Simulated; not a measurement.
# La2Se4V2O2, r2SCAN: a self-consistent calculation at fixed positions

Program: an electronic-structure code (development build), plane waves with its own PAW datasets. The cell is a slab in vacuum. It was generated, and needn't be a real material.

## Input

Lengths are in Å, energies in eV and positions fractional. Keys for the starting density, mixing and convergence are left out.

```yaml
crystal:
  lattice:
    - [3.804097, 0.0, 0.0]
    - [-0.066377, -8.408688, 0.0]
    - [0.0, 0.0, 21.62524778]
  atoms:
    - { symbol: La, position: [0.133547, 0.816595, 0.43391075] }
    - { symbol: La, position: [0.591185, 0.232463, 0.45654055] }
    - { symbol: Se, position: [0.536684, 0.808261, 0.55480304] }
    - { symbol: Se, position: [0.53114, 0.213451, 0.60694092] }
    - { symbol: Se, position: [0.54928, 0.536124, 0.39305908] }
    - { symbol: Se, position: [0.087502, 0.452906, 0.50523044] }
    - { symbol: V, position: [0.087873, 0.999379, 0.58306638], spin: 2.0 }
    - { symbol: V, position: [0.548814, 0.489256, 0.58178977], spin: 2.0 }
    - { symbol: O, position: [0.593381, 0.95804, 0.39930542] }
    - { symbol: O, position: [0.036766, 0.068027, 0.49284543] }
kpoints:
  mp_grid: { grid: [5, 2, 1], shift: [0.0, 0.0, 0.0] }
magnetization:
  spin_polarized: true
scf:
  occupations: { method: fermi_dirac, width: 0.1023 }
hamiltonian:
  pseudopotentials: { kind: paw }
  xc: r2scan
efield:
  axis: 3
  dipole_correction: true
basis:
  ecutwfc: 500
```

## Result

- Free energy: -41423.9845 eV per cell, -4142.3985 eV per atom (its zero depends on the PAW datasets)
- Energy extrapolated to zero smearing: -41423.9065 eV per cell
- Valence electrons: 124
- k-points at the start of the run: 6
- Spin: collinear
- Total spin moment of the cell: about 4.1 μB

Electrons near each atom are the smooth valence density's integral over a sphere (radii in Å: La 1.40, Se 1.40, V 1.40, O 0.95). The spheres may overlap, only waves up to 11 Å⁻¹ are summed, and the values aren't ionic charges. The spin moments are the program's own, from other spheres that don't overlap.

| Atom | Electrons | Spin moment, μB |
|---|---|---|
| La 1 | 8.23 | 0.00 |
| La 2 | 8.23 | 0.00 |
| Se 3 | 15.18 | -0.07 |
| Se 4 | 15.17 | -0.10 |
| Se 5 | 15.00 | -0.36 |
| Se 6 | 15.25 | -0.17 |
| V 7 | 11.99 | 1.75 |
| V 8 | 11.97 | 2.19 |
| O 9 | 5.63 | -0.02 |
| O 10 | 5.69 | -0.03 |

Long-wave Fourier components of the smooth valence density, as its integral over the cell times exp(-iG·r), in electrons:

| h k l | d, Å | Re | Im |
|---|---|---|---|
| 0 0 1 | 21.625 | -109 | 7.51 |
| 0 0 2 | 10.813 | 69.9 | -13.5 |
| 0 1 0 | 8.409 | -4.49 | -4.06 |
| 0 1 1 | 7.837 | 12.7 | 10.3 |
| 0 1 -1 | 7.837 | -4.99 | -4.48 |
| 0 0 3 | 7.208 | -22.9 | 16.7 |
| 0 1 2 | 6.638 | -14.6 | -11.3 |
| 0 1 -2 | 6.638 | 9.57 | 10.5 |
| 0 1 3 | 5.473 | 9.03 | 7.44 |
| 0 1 -3 | 5.473 | -5.60 | -10.4 |
| 0 0 4 | 5.406 | -15.3 | -16.5 |
| 0 1 4 | 4.548 | 1.02 | -1.84 |
| 0 1 -4 | 4.548 | -5.97 | 3.38 |
| 0 0 5 | 4.325 | 33.8 | 13.0 |

This state isn't known to be the ground state.
